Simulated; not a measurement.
# LaNb2O3, PBE: a self-consistent calculation at fixed positions

Program: an electronic-structure code (development build), plane waves with its own PAW datasets. The system is an isolated atom, molecule or cluster in a periodic box.

## Input

Lengths are in Å, energies in eV and positions fractional. Keys for the starting density, mixing and convergence are left out.

```yaml
crystal:
  lattice:
    - [12.186251, 0.0, 0.0]
    - [0.0, 12.955719, 0.0]
    - [0.0, 0.0, 13.942234]
  atoms:
    - { symbol: La, position: [0.568981908, 0.370578482, 0.515851543] }
    - { symbol: Nb, position: [0.606022338, 0.629421518, 0.587490073], spin: 1 }
    - { symbol: O, position: [0.55275327, 0.573097886, 0.464017712] }
    - { symbol: O, position: [0.530466872, 0.514755144, 0.655642638] }
    - { symbol: Nb, position: [0.468265831, 0.54662603, 0.344357362], spin: 1 }
    - { symbol: O, position: [0.393977662, 0.430996555, 0.411312905] }
kpoints:
  mp_grid: { grid: [1, 1, 1], shift: [0.0, 0.0, 0.0] }
magnetization:
  spin_polarized: true
scf:
  occupations: { method: gaussian, width: 0.0755 }
hamiltonian:
  pseudopotentials: { kind: paw }
  xc: pbe
total_charge: -1
basis:
  ecutwfc: 420
```

## Result

- Free energy: -17051.3625 eV per cell, -2841.8937 eV per atom (its zero depends on the PAW datasets)
- Energy extrapolated to zero smearing: -17051.3590 eV per cell
- Valence electrons: 56
- k-points at the start of the run: 1
- Spin: collinear
- Total spin moment of the cell: about 4.0 μB

Electrons near each atom are the smooth valence density's integral over a sphere (radii in Å: La 1.40, Nb 1.40, O 0.95). The spheres may overlap, only waves up to 11 Å⁻¹ are summed, and the values aren't ionic charges. The spin moments are the program's own, from other spheres that don't overlap.

| Atom | Electrons | Spin moment, μB |
|---|---|---|
| La 1 | 8.06 | 0.07 |
| Nb 2 | 11.33 | 0.57 |
| O 3 | 5.67 | -0.05 |
| O 4 | 5.51 | -0.04 |
| Nb 5 | 11.33 | 0.58 |
| O 6 | 5.52 | -0.04 |

Long-wave Fourier components of the smooth valence density, as its integral over the cell times exp(-iG·r), in electrons:

| h k l | d, Å | Re | Im |
|---|---|---|---|
| 0 0 1 | 13.942 | -42.5 | -2.34 |
| 0 1 0 | 12.956 | -44.6 | 5.98 |
| 1 0 0 | 12.186 | -47.5 | 8.82 |
| 0 1 1 | 9.491 | 30.8 | 0.59 |
| 0 1 -1 | 9.491 | 35.4 | -6.87 |
| 1 0 1 | 9.175 | 26.9 | -5.55 |
| 1 0 -1 | 9.175 | 44.5 | -11.1 |
| 1 1 0 | 8.877 | 34.3 | -9.97 |
| 1 -1 0 | 8.877 | 42.6 | 0.10 |
| 1 1 1 | 7.488 | -16.8 | 1.68 |
| 1 1 -1 | 7.488 | -32.8 | 13.3 |
| 1 -1 1 | 7.488 | -26.0 | 0.72 |
| 1 -1 -1 | 7.488 | -37.4 | 3.87 |
| 0 0 2 | 6.971 | 14.8 | 0.98 |

This state isn't known to be the ground state.
